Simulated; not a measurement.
# CdC2O2H4, PBE: a self-consistent calculation at fixed positions

Program: an electronic-structure code (development build), plane waves with its own PAW datasets. The cell is a known structure type with other elements put in, then strained and with its atoms displaced. It was generated, and needn't be a real material.

## Input

Lengths are in Å, energies in eV and positions fractional. Keys for the starting density, mixing and convergence are left out.

```yaml
crystal:
  lattice:
    - [3.638784, 4.151759, -0.037309]
    - [3.554064, -4.078361, -0.015264]
    - [0.552955, 0.014664, -3.099744]
  atoms:
    - { symbol: Cd, position: [0.002935, 0.990523, 0.001658] }
    - { symbol: C, position: [0.244938, 0.242036, 0.451963] }
    - { symbol: C, position: [0.767614, 0.75683, 0.555756] }
    - { symbol: O, position: [0.235556, 0.757296, 0.996685] }
    - { symbol: O, position: [0.774264, 0.244722, 0.013745] }
    - { symbol: H, position: [0.406577, 0.803228, 0.924444] }
    - { symbol: H, position: [0.190417, 0.589448, 0.001031] }
    - { symbol: H, position: [0.593402, 0.199134, 0.041513] }
    - { symbol: H, position: [0.802486, 0.398593, 0.993037] }
kpoints:
  mp_grid: { grid: [4, 4, 6], shift: [0.0, 0.5, 0.0] }
magnetization:
  spin_polarized: false
scf:
  occupations: { method: fermi_dirac }
  lower_state_search: "off"
hamiltonian:
  pseudopotentials: { kind: paw }
  xc: pbe
basis:
  ecutwfc: 420
```

## Result

- Free energy: -9939.9644 eV per cell, -1104.4405 eV per atom (its zero depends on the PAW datasets)
- Energy extrapolated to zero smearing: -9939.8752 eV per cell
- Valence electrons: 44
- k-points at the start of the run: 48
- Spin: not polarised

Electrons near each atom are the smooth valence density's integral over a sphere (radii in Å: Cd 1.40, C 1.06, O 0.95, H 0.66). The spheres may overlap, only waves up to 11 Å⁻¹ are summed, and the values aren't ionic charges.

| Atom | Electrons |
|---|---|
| Cd 1 | 19.41 |
| C 2 | 3.16 |
| C 3 | 3.20 |
| O 4 | 6.17 |
| O 5 | 6.19 |
| H 6 | 1.13 |
| H 7 | 1.21 |
| H 8 | 0.99 |
| H 9 | 1.53 |

Long-wave Fourier components of the smooth valence density, as its integral over the cell times exp(-iG·r), in electrons:

| h k l | d, Å | Re | Im |
|---|---|---|---|
| 1 0 0 | 5.415 | 18.4 | -0.34 |
| 0 1 0 | 5.313 | 17.1 | 0.96 |
| 1 -1 0 | 4.114 | 9.46 | -1.23 |
| 1 1 0 | 3.535 | 20.1 | 0.43 |
| 0 0 1 | 3.096 | 20.3 | -0.22 |
| 1 0 1 | 2.871 | 12.6 | -0.39 |
| 0 1 1 | 2.845 | 10.4 | 0.61 |
| 2 0 0 | 2.707 | 0.00 | 0.34 |
| 0 2 0 | 2.656 | -0.37 | 1.59 |
| 2 -1 0 | 2.574 | 11.2 | -1.08 |
| 1 1 1 | 2.574 | 23.9 | -0.33 |
| 1 -2 0 | 2.541 | 11.4 | -1.68 |
| 1 0 -1 | 2.535 | 12.7 | -0.03 |
| 0 1 -1 | 2.531 | 13.2 | 0.78 |

This state isn't known to be the ground state.
